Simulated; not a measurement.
# Ba2MgMoO6, LDA +U: a self-consistent calculation at fixed positions

Program: an electronic-structure code (development build), plane waves with its own PAW datasets. The cell is a known structure type with other elements put in, then strained and with its atoms displaced. It was generated, and needn't be a real material.

## Input

Lengths are in Å, energies in eV and positions fractional. Keys for the starting density, mixing and convergence are left out.

```yaml
crystal:
  lattice:
    - [0.003515, 4.003114, 4.022143]
    - [4.03068, 0.011419, 4.014238]
    - [4.03334, 3.997869, 0.008759]
  atoms:
    - { symbol: Ba, position: [0.244886, 0.243989, 0.252467] }
    - { symbol: Ba, position: [0.747609, 0.753386, 0.750136] }
    - { symbol: Mg, position: [0.003491, 0.998096, 0.001222] }
    - { symbol: Mo, position: [0.501555, 0.496505, 0.505094] }
    - { symbol: O, position: [0.732153, 0.263466, 0.264408] }
    - { symbol: O, position: [0.255627, 0.738667, 0.271562] }
    - { symbol: O, position: [0.260118, 0.740122, 0.730952] }
    - { symbol: O, position: [0.74597, 0.255265, 0.735841] }
    - { symbol: O, position: [0.264993, 0.260138, 0.740649] }
    - { symbol: O, position: [0.740626, 0.737504, 0.260752] }
kpoints:
  mp_grid: { grid: [4, 4, 4], shift: [0.0, 0.0, 0.5] }
magnetization:
  spin_polarized: true
scf:
  occupations: { method: fermi_dirac }
hamiltonian:
  pseudopotentials: { kind: paw }
  xc: lda
  hubbard:
    projectors: all-electron-ortho-atomic
    sites:
      - { species: Mo, l: d, u_eff: 2.08 }
      - { species: O, l: p, u_eff: 0.0 }
    v: [{ species: [Mo, O], l: [d, p], v: 1.04, r_cut: 2.272 }]
basis:
  ecutwfc: 420
```

## Result

- Free energy: -21647.5234 eV per cell, -2164.7523 eV per atom (its zero depends on the PAW datasets)
- Energy extrapolated to zero smearing: -21647.5234 eV per cell
- Valence electrons: 80
- k-points at the start of the run: 32
- Spin: collinear, with every site's spin moment under 0.01 μB

Electrons near each atom are the smooth valence density's integral over a sphere (radii in Å: Ba 1.40, Mg 1.40, Mo 1.40, O 0.95). The spheres may overlap, only waves up to 11 Å⁻¹ are summed, and the values aren't ionic charges.

| Atom | Electrons |
|---|---|
| Ba 1 | 7.42 |
| Ba 2 | 7.42 |
| Mg 3 | 9.59 |
| Mo 4 | 13.96 |
| O 5 | 5.71 |
| O 6 | 5.72 |
| O 7 | 5.72 |
| O 8 | 5.72 |
| O 9 | 5.72 |
| O 10 | 5.71 |

Long-wave Fourier components of the smooth valence density, as its integral over the cell times exp(-iG·r), in electrons:

| h k l | d, Å | Re | Im |
|---|---|---|---|
| 1 1 1 | 4.643 | -5.28 | 0.04 |
| 1 0 0 | 4.637 | -4.03 | -0.08 |
| 0 0 1 | 4.629 | -5.13 | 0.25 |
| 0 1 0 | 4.625 | -3.78 | -0.12 |
| 0 1 1 | 4.030 | 17.4 | -0.11 |
| 1 1 0 | 4.014 | 17.3 | 0.09 |
| 1 0 1 | 3.995 | 17.3 | -0.33 |
| 1 2 1 | 2.844 | 11.7 | 0.18 |
| 1 0 -1 | 2.844 | 11.7 | 0.45 |
| 1 1 2 | 2.839 | 11.8 | -0.70 |
| 2 1 1 | 2.837 | 11.6 | 0.66 |
| 1 -1 0 | 2.835 | 11.6 | -0.68 |
| 0 1 -1 | 2.825 | 11.6 | -0.07 |
| 1 2 2 | 2.429 | 1.01 | 0.18 |

This state isn't known to be the ground state.
